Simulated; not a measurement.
# B2Lu, r2SCAN: a self-consistent calculation at fixed positions

Program: an electronic-structure code (development build), plane waves with its own PAW datasets. The cell matches entry 1510749 of the Crystallography Open Database, at 1.026 times its volume per atom.

## Input

Lengths are in Å, energies in eV and positions fractional. Keys for the starting density, mixing and convergence are left out.

```yaml
crystal:
  lattice:
    - [3.271975, 0.0, 0.0]
    - [-1.635987, 2.833614, 0.0]
    - [0.0, 0.0, 3.737829]
  atoms:
    - { symbol: B, position: [0.3333, 0.6667, 0.5] }
    - { symbol: B, position: [0.6666, 0.3333, 0.5] }
    - { symbol: Lu, position: [0.0, 0.0, 0.0] }
kpoints:
  mp_grid: { grid: [6, 6, 5], shift: [0.0, 0.0, 0.5] }
magnetization:
  spin_polarized: false
scf:
  occupations: { method: fermi_dirac, width: 0.073 }
  lower_state_search: "off"
hamiltonian:
  pseudopotentials: { kind: paw }
  xc: r2scan
basis:
  ecutwfc: 500
```

## Result

- Free energy: -15059.1239 eV per cell, -5019.7080 eV per atom (its zero depends on the PAW datasets)
- Energy extrapolated to zero smearing: -15059.1183 eV per cell
- Valence electrons: 31
- k-points at the start of the run: 39
- Spin: not polarised

Electrons near each atom are the smooth valence density's integral over a sphere (radii in Å: B 1.15, Lu 1.40). The spheres may overlap, only waves up to 11 Å⁻¹ are summed, and the values aren't ionic charges.

| Atom | Electrons |
|---|---|
| B 1 | 3.00 |
| B 2 | 3.00 |
| Lu 3 | 23.13 |

Long-wave Fourier components of the smooth valence density, as its integral over the cell times exp(-iG·r), in electrons:

| h k l | d, Å | Re | Im |
|---|---|---|---|
| 0 0 1 | 3.738 | 15.6 | 0.00 |
| 0 1 0 | 2.834 | 15.3 | 0.00 |
| 1 -1 0 | 2.834 | 15.3 | 0.00 |
| 1 0 0 | 2.834 | 15.3 | 0.00 |
| 0 1 1 | 2.258 | 14.8 | 0.00 |
| 0 1 -1 | 2.258 | 14.8 | 0.00 |
| 1 -1 1 | 2.258 | 14.8 | 0.00 |
| 1 -1 -1 | 2.258 | 14.8 | 0.00 |
| 1 0 1 | 2.258 | 14.8 | 0.00 |
| 1 0 -1 | 2.258 | 14.8 | 0.00 |
| 0 0 2 | 1.869 | 12.2 | 0.00 |
| 1 -2 0 | 1.636 | 9.98 | 0.00 |
| 1 1 0 | 1.636 | 9.98 | 0.00 |
| 2 -1 0 | 1.636 | 9.98 | 0.00 |

This state isn't known to be the ground state.
